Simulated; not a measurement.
# Ir2C4, a composed functional: a self-consistent calculation at fixed positions

Program: an electronic-structure code (development build), plane waves with its own PAW datasets. The cell is a known structure type with other elements put in, then strained and with its atoms displaced. It was generated, and needn't be a real material.

## Input

Lengths are in Å, energies in eV and positions fractional. Keys for the starting density, mixing and convergence are left out.

```yaml
crystal:
  lattice:
    - [4.462228, -0.007072, -0.027868]
    - [-0.007072, 4.456742, 0.000927]
    - [-0.019489, 0.000649, 3.131492]
  atoms:
    - { symbol: Ir, position: [0.980926, 0.00087, 0.971672] }
    - { symbol: Ir, position: [0.51085, 0.501241, 0.497161] }
    - { symbol: C, position: [0.321173, 0.27696, 0.009745] }
    - { symbol: C, position: [0.179468, 0.809091, 0.460691] }
    - { symbol: C, position: [0.693326, 0.670238, 0.993762] }
    - { symbol: C, position: [0.799784, 0.208793, 0.488173] }
kpoints:
  mp_grid: { grid: [4, 4, 6], shift: [0.5, 0.0, 0.5] }
magnetization:
  spin_polarized: false
scf:
  occupations: { method: fermi_dirac }
  lower_state_search: "off"
hamiltonian:
  pseudopotentials: { kind: paw }
  xc: { exchange: { pbe: 0.55, b88: 0.45 }, correlation: lyp }
basis:
  ecutwfc: 420
```

## Result

- Free energy: -24872.3563 eV per cell, -4145.3927 eV per atom (its zero depends on the PAW datasets)
- Energy extrapolated to zero smearing: -24872.3228 eV per cell
- Valence electrons: 50
- k-points at the start of the run: 48
- Spin: not polarised

Electrons near each atom are the smooth valence density's integral over a sphere (radii in Å: Ir 1.40, C 1.06). The spheres may overlap, only waves up to 11 Å⁻¹ are summed, and the values aren't ionic charges.

| Atom | Electrons |
|---|---|
| Ir 1 | 17.12 |
| Ir 2 | 17.27 |
| C 3 | 3.88 |
| C 4 | 3.90 |
| C 5 | 4.14 |
| C 6 | 4.14 |

Long-wave Fourier components of the smooth valence density, as its integral over the cell times exp(-iG·r), in electrons:

| h k l | d, Å | Re | Im |
|---|---|---|---|
| 1 0 0 | 4.462 | -0.19 | 2.74 |
| 0 1 0 | 4.457 | -0.09 | -0.40 |
| 1 -1 0 | 3.158 | 21.7 | -0.77 |
| 1 1 0 | 3.148 | 21.9 | -0.02 |
| 0 0 1 | 3.131 | -0.09 | 0.83 |
| 1 0 -1 | 2.578 | 14.3 | -1.09 |
| 0 1 1 | 2.563 | 14.2 | 1.28 |
| 0 1 -1 | 2.562 | 13.9 | -1.53 |
| 1 0 1 | 2.548 | 12.8 | 1.69 |
| 1 -1 -1 | 2.234 | 5.41 | -0.48 |
| 2 0 0 | 2.231 | 9.02 | 0.49 |
| 1 1 -1 | 2.230 | -5.24 | 0.34 |
| 0 2 0 | 2.228 | 8.86 | -0.68 |
| 1 -1 1 | 2.214 | 4.57 | 2.21 |

This state isn't known to be the ground state.
